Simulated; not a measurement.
# Nb4Ir4Ge3Ni, PBE: a self-consistent calculation at fixed positions

Program: an electronic-structure code (development build), plane waves with its own PAW datasets. The cell is a crystal's, with a point defect. It was generated, and needn't be a real material.

## Input

Lengths are in Å, energies in eV and positions fractional. Keys for the starting density, mixing and convergence are left out.

```yaml
crystal:
  lattice:
    - [6.241149, -0.290034, 0.072165]
    - [-0.174884, 3.779027, 0.004111]
    - [0.082856, 0.007827, 7.358342]
  atoms:
    - { symbol: Nb, position: [0.954383, 0.25246, 0.687621] }
    - { symbol: Nb, position: [0.533568, 0.740429, 0.164632] }
    - { symbol: Nb, position: [0.448537, 0.23389, 0.802373] }
    - { symbol: Nb, position: [0.020088, 0.775258, 0.333326] }
    - { symbol: Ir, position: [0.340761, 0.253663, 0.439158] }
    - { symbol: Ir, position: [0.182368, 0.766505, 0.952005] }
    - { symbol: Ir, position: [0.85804, 0.238071, 0.056938] }
    - { symbol: Ir, position: [0.649508, 0.786533, 0.555527] }
    - { symbol: Ge, position: [0.722158, 0.266221, 0.375929] }
    - { symbol: Ni, position: [0.751655, 0.73297, 0.864904] }
    - { symbol: Ge, position: [0.210406, 0.225872, 0.133941] }
    - { symbol: Ge, position: [0.258218, 0.742866, 0.620164] }
kpoints:
  mp_grid: { grid: [3, 5, 3], shift: [0.0, 0.0, 0.5] }
magnetization:
  spin_polarized: false
scf:
  occupations: { method: fermi_dirac, width: 0.0211 }
  lower_state_search: "off"
hamiltonian:
  pseudopotentials: { kind: paw }
  xc: pbe
basis:
  ecutwfc: 420
```

## Result

- Free energy: -84677.1658 eV per cell, -7056.4305 eV per atom (its zero depends on the PAW datasets)
- Energy extrapolated to zero smearing: -84677.1583 eV per cell
- Valence electrons: 180
- k-points at the start of the run: 23
- Spin: not polarised

Electrons near each atom are the smooth valence density's integral over a sphere (radii in Å: Nb 1.40, Ir 1.40, Ge 1.40, Ni 1.38). The spheres may overlap, only waves up to 11 Å⁻¹ are summed, and the values aren't ionic charges.

| Atom | Electrons |
|---|---|
| Nb 1 | 11.46 |
| Nb 2 | 11.41 |
| Nb 3 | 11.51 |
| Nb 4 | 11.57 |
| Ir 5 | 16.50 |
| Ir 6 | 16.52 |
| Ir 7 | 16.33 |
| Ir 8 | 16.52 |
| Ge 9 | 14.09 |
| Ni 10 | 18.29 |
| Ge 11 | 14.35 |
| Ge 12 | 14.09 |

Long-wave Fourier components of the smooth valence density, as its integral over the cell times exp(-iG·r), in electrons:

| h k l | d, Å | Re | Im |
|---|---|---|---|
| 0 0 1 | 7.357 | 1.09 | 3.30 |
| 1 0 0 | 6.220 | -0.60 | 2.42 |
| 1 0 1 | 4.805 | 11.5 | -1.44 |
| 1 0 -1 | 4.697 | 19.0 | 3.90 |
| 0 1 0 | 3.767 | 4.63 | 3.78 |
| 0 0 2 | 3.678 | 13.5 | 2.71 |
| 1 -1 0 | 3.363 | 5.08 | 1.64 |
| 0 1 1 | 3.358 | -19.9 | 2.41 |
| 0 1 -1 | 3.348 | 20.5 | 4.23 |
| 1 0 2 | 3.199 | -16.3 | -4.77 |
| 1 0 -2 | 3.135 | 15.6 | -0.63 |
| 2 0 0 | 3.110 | -33.4 | -1.47 |
| 1 1 0 | 3.097 | -3.03 | -5.98 |
| 1 -1 1 | 3.069 | 0.57 | 1.86 |

This state isn't known to be the ground state.
